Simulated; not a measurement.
# Au2Y, PBE: a self-consistent calculation at fixed positions

Program: an electronic-structure code (development build), plane waves with its own PAW datasets. The cell is a known structure type with other elements put in, at an estimated volume. It was generated, and needn't be a real material.

## Input

Lengths are in Å, energies in eV and positions fractional. Keys for the starting density, mixing and convergence are left out.

```yaml
crystal:
  lattice:
    - [0.0, 4.275184, 0.0]
    - [4.275184, 0.0, 0.0]
    - [2.137592, 2.137592, -5.085267]
  atoms:
    - { symbol: Au, position: [0.75, 0.25, 0.5] }
    - { symbol: Au, position: [0.25, 0.75, 0.5] }
    - { symbol: "Y", position: [0.0, 0.0, 0.0] }
kpoints:
  mp_grid: { grid: [5, 5, 4], shift: [0.5, 0.5, 0.0] }
magnetization:
  spin_polarized: false
scf:
  occupations: { method: fermi_dirac }
  lower_state_search: "off"
hamiltonian:
  pseudopotentials: { kind: paw }
  xc: pbe
basis:
  ecutwfc: 420
```

## Result

- Free energy: -30148.0583 eV per cell, -10049.3528 eV per atom (its zero depends on the PAW datasets)
- Energy extrapolated to zero smearing: -30148.0126 eV per cell
- Valence electrons: 49
- k-points at the start of the run: 33
- Spin: not polarised

Electrons near each atom are the smooth valence density's integral over a sphere (radii in Å: Au 1.40, Y 1.40). The spheres may overlap, only waves up to 11 Å⁻¹ are summed, and the values aren't ionic charges.

| Atom | Electrons |
|---|---|
| Au 1 | 17.69 |
| Au 2 | 17.69 |
| Y 3 | 8.59 |

Long-wave Fourier components of the smooth valence density, as its integral over the cell times exp(-iG·r), in electrons:

| h k l | d, Å | Re | Im |
|---|---|---|---|
| 0 0 1 | 5.085 | -24.0 | 0.00 |
| 0 1 0 | 3.941 | 6.62 | 0.00 |
| 0 1 1 | 3.941 | 6.62 | 0.00 |
| 1 0 0 | 3.941 | 6.62 | 0.00 |
| 1 0 1 | 3.941 | 6.62 | 0.00 |
| 1 1 1 | 3.023 | -18.3 | 0.00 |
| 1 -1 0 | 3.023 | -18.3 | 0.00 |
| 0 1 2 | 2.656 | 4.46 | 0.00 |
| 0 1 -1 | 2.656 | 4.46 | 0.00 |
| 1 0 2 | 2.656 | 4.46 | 0.00 |
| 1 0 -1 | 2.656 | 4.46 | 0.00 |
| 1 1 0 | 2.599 | 24.6 | 0.00 |
| 1 1 2 | 2.599 | 24.6 | 0.00 |
| 1 -1 1 | 2.599 | 24.6 | 0.00 |

This state isn't known to be the ground state.
